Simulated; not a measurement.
# K4P4F2V2, a composed functional: a self-consistent calculation at fixed positions

Program: an electronic-structure code (development build), plane waves with its own PAW datasets. The cell is disordered. It was generated, and needn't be a real material.

## Input

Lengths are in Å, energies in eV and positions fractional. Keys for the starting density, mixing and convergence are left out.

```yaml
crystal:
  lattice:
    - [6.954778, 0.281389, 0.493146]
    - [-1.164909, 6.4218, -0.253875]
    - [0.187996, -0.24873, 6.95923]
  atoms:
    - { symbol: K, position: [0.747819, 0.61044, 0.972449] }
    - { symbol: K, position: [0.753138, 0.222025, 0.56378] }
    - { symbol: K, position: [0.157382, 0.019707, 0.01986] }
    - { symbol: K, position: [0.30234, 0.372741, 0.420921] }
    - { symbol: P, position: [0.500867, 0.866222, 0.772805] }
    - { symbol: P, position: [0.620267, 0.039446, 0.075742] }
    - { symbol: P, position: [0.391369, 0.815505, 0.28316] }
    - { symbol: P, position: [0.109313, 0.411933, 0.829069] }
    - { symbol: F, position: [0.385398, 0.391358, 0.959741] }
    - { symbol: F, position: [0.310561, 0.653805, 0.947352] }
    - { symbol: V, position: [0.10493, 0.79797, 0.579913] }
    - { symbol: V, position: [0.702099, 0.711464, 0.450068] }
kpoints:
  mp_grid: { grid: [3, 3, 3], shift: [0.0, 0.0, 0.5] }
magnetization:
  spin_polarized: false
scf:
  occupations: { method: fermi_dirac }
  lower_state_search: "off"
hamiltonian:
  pseudopotentials: { kind: paw }
  xc: { exchange: rpbe, correlation: lda }
basis:
  ecutwfc: 420
```

## Result

- Free energy: -16861.9806 eV per cell, -1405.1651 eV per atom (its zero depends on the PAW datasets)
- Energy extrapolated to zero smearing: -16861.7319 eV per cell
- Valence electrons: 96
- k-points at the start of the run: 14
- Spin: not polarised

Electrons near each atom are the smooth valence density's integral over a sphere (radii in Å: K 1.40, P 1.39, F 0.96, V 1.40). The spheres may overlap, only waves up to 11 Å⁻¹ are summed, and the values aren't ionic charges.

| Atom | Electrons |
|---|---|
| K 1 | 7.91 |
| K 2 | 7.87 |
| K 3 | 7.90 |
| K 4 | 7.88 |
| P 5 | 4.27 |
| P 6 | 4.27 |
| P 7 | 4.32 |
| P 8 | 4.16 |
| F 9 | 6.69 |
| F 10 | 6.69 |
| V 11 | 11.61 |
| V 12 | 11.71 |

Long-wave Fourier components of the smooth valence density, as its integral over the cell times exp(-iG·r), in electrons:

| h k l | d, Å | Re | Im |
|---|---|---|---|
| 0 0 1 | 6.919 | -1.68 | 7.45 |
| 1 0 0 | 6.883 | -7.20 | -7.39 |
| 0 1 0 | 6.452 | -5.80 | 18.2 |
| 1 0 1 | 5.104 | -4.48 | -5.23 |
| 1 -1 0 | 5.059 | 8.82 | -0.84 |
| 0 1 -1 | 4.883 | -1.29 | -3.56 |
| 1 0 -1 | 4.682 | -9.18 | -18.0 |
| 0 1 1 | 4.570 | -3.65 | -8.13 |
| 1 1 0 | 4.420 | 2.68 | 1.93 |
| 1 -1 1 | 4.328 | 4.09 | -6.09 |
| 1 -1 -1 | 3.876 | 1.37 | 10.0 |
| 1 1 1 | 3.742 | -2.84 | 0.39 |
| 1 1 -1 | 3.708 | 4.04 | -12.8 |
| 0 0 2 | 3.459 | 35.9 | 6.63 |

This state isn't known to be the ground state.
